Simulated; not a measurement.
# Ti2NS4, r2SCAN: a self-consistent calculation at fixed positions

Program: an electronic-structure code (development build), plane waves with its own PAW datasets. The cell is a known structure type with other elements put in, then strained and with its atoms displaced. It was generated, and needn't be a real material.

## Input

Lengths are in Å, energies in eV and positions fractional. Keys for the starting density, mixing and convergence are left out.

```yaml
crystal:
  lattice:
    - [-0.010816, 5.371205, -0.079656]
    - [5.398067, -0.010816, -0.098319]
    - [2.785531, 2.754654, -5.007937]
  atoms:
    - { symbol: Ti, position: [0.498009, 0.492543, 0.997779], spin: 1.0 }
    - { symbol: "N", position: [0.014331, 0.008074, 0.979433] }
    - { symbol: Ti, position: [0.763481, 0.248358, 0.478455], spin: -1.0 }
    - { symbol: S, position: [0.402284, 0.443552, 0.715018] }
    - { symbol: S, position: [0.593476, 0.134129, 0.291184] }
    - { symbol: S, position: [0.885823, 0.856978, 0.725709] }
    - { symbol: S, position: [0.143396, 0.587946, 0.285934] }
kpoints:
  mp_grid: { grid: [4, 4, 4], shift: [0.0, 0.5, 0.5] }
magnetization:
  spin_polarized: true
scf:
  occupations: { method: fermi_dirac }
hamiltonian:
  pseudopotentials: { kind: paw }
  xc: r2scan
basis:
  ecutwfc: 500
```

## Result

- Free energy: -9018.1673 eV per cell, -1288.3096 eV per atom (its zero depends on the PAW datasets)
- Energy extrapolated to zero smearing: -9018.1517 eV per cell
- Valence electrons: 53
- k-points at the start of the run: 32
- Spin: collinear
- Total spin moment of the cell: about -2.9 μB

Electrons near each atom are the smooth valence density's integral over a sphere (radii in Å: Ti 1.40, N 1.02, S 1.32). The spheres may overlap, only waves up to 11 Å⁻¹ are summed, and the values aren't ionic charges. The spin moments are the program's own, from other spheres that don't overlap.

| Atom | Electrons | Spin moment, μB |
|---|---|---|
| Ti 1 | 11.39 | -0.20 |
| N 2 | 4.20 | -2.01 |
| Ti 3 | 11.39 | -0.19 |
| S 4 | 5.38 | -0.01 |
| S 5 | 5.58 | -0.01 |
| S 6 | 5.42 | -0.01 |
| S 7 | 5.48 | -0.02 |

Long-wave Fourier components of the smooth valence density, as its integral over the cell times exp(-iG·r), in electrons:

| h k l | d, Å | Re | Im |
|---|---|---|---|
| 0 0 1 | 4.915 | 0.50 | -0.51 |
| 0 1 1 | 4.805 | -8.89 | 8.77 |
| 1 0 1 | 4.773 | -5.54 | -8.64 |
| 0 1 0 | 4.657 | -7.28 | -9.06 |
| 1 0 0 | 4.654 | -5.58 | 8.21 |
| 1 -1 0 | 3.815 | 4.06 | 1.01 |
| 1 1 1 | 3.797 | 4.14 | -0.15 |
| 1 1 2 | 3.076 | 16.3 | -8.03 |
| 1 -1 -1 | 3.021 | 17.8 | -12.8 |
| 1 -1 1 | 3.007 | 18.0 | 10.4 |
| 1 1 0 | 2.938 | 17.9 | 9.20 |
| 0 1 2 | 2.848 | -0.16 | -6.77 |
| 1 0 2 | 2.835 | -4.58 | 7.16 |
| 1 0 -1 | 2.760 | -4.27 | -7.45 |

This state isn't known to be the ground state.
